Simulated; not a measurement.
# Si2Os2Ho, PBEsol: a self-consistent calculation at fixed positions

Program: an electronic-structure code (development build), plane waves with its own PAW datasets. The cell is a slab in vacuum. It was generated, and needn't be a real material.

## Input

Lengths are in Å, energies in eV and positions fractional. Keys for the starting density, mixing and convergence are left out.

```yaml
crystal:
  lattice:
    - [5.481731, 0.0, 0.0]
    - [-1.332705, 3.744828, 0.0]
    - [0.0, 0.0, 13.529825]
  atoms:
    - { symbol: Si, position: [0.773287, 0.41083, 0.025369] }
    - { symbol: Si, position: [0.534289, 0.809877, 0.228891] }
    - { symbol: Os, position: [0.743038, 0.42546, 0.205539] }
    - { symbol: Os, position: [0.5658, 0.780912, 0.066007] }
    - { symbol: Ho, position: [0.184655, 0.16381, 0.146649] }
kpoints:
  mp_grid: { grid: [4, 5, 1], shift: [0.0, 0.5, 0.0] }
magnetization:
  spin_polarized: false
scf:
  occupations: { method: methfessel_paxton, width: 0.2515 }
  lower_state_search: "off"
hamiltonian:
  pseudopotentials: { kind: paw }
  xc: pbesol
basis:
  ecutwfc: 420
```

## Result

- Free energy: -34946.4956 eV per cell, -6989.2991 eV per atom (its zero depends on the PAW datasets)
- Energy extrapolated to zero smearing: -34946.4450 eV per cell
- Valence electrons: 61
- k-points at the start of the run: 11
- Spin: not polarised

Electrons near each atom are the smooth valence density's integral over a sphere (radii in Å: Si 1.40, Os 1.40, Ho 1.40). The spheres may overlap, only waves up to 11 Å⁻¹ are summed, and the values aren't ionic charges.

| Atom | Electrons |
|---|---|
| Si 1 | 3.70 |
| Si 2 | 4.16 |
| Os 3 | 15.06 |
| Os 4 | 15.16 |
| Ho 5 | 18.99 |

Long-wave Fourier components of the smooth valence density, as its integral over the cell times exp(-iG·r), in electrons:

| h k l | d, Å | Re | Im |
|---|---|---|---|
| 0 0 1 | 13.530 | 35.0 | -41.7 |
| 0 0 2 | 6.765 | -7.58 | -38.0 |
| 1 0 0 | 5.164 | -7.78 | 5.34 |
| 1 0 1 | 4.825 | -4.01 | 3.27 |
| 1 0 -1 | 4.825 | -9.31 | -1.05 |
| 0 0 3 | 4.510 | -19.9 | -8.69 |
| 1 0 2 | 4.105 | -10.0 | 1.21 |
| 1 0 -2 | 4.105 | -2.48 | -3.75 |
| 0 1 0 | 3.745 | -0.60 | -6.67 |
| 1 -1 0 | 3.673 | 11.8 | -0.89 |
| 0 1 1 | 3.609 | -6.70 | 1.57 |
| 0 1 -1 | 3.609 | 12.0 | -2.02 |
| 1 -1 1 | 3.545 | 3.64 | -3.58 |
| 1 -1 -1 | 3.545 | 14.2 | 12.9 |

This state isn't known to be the ground state.
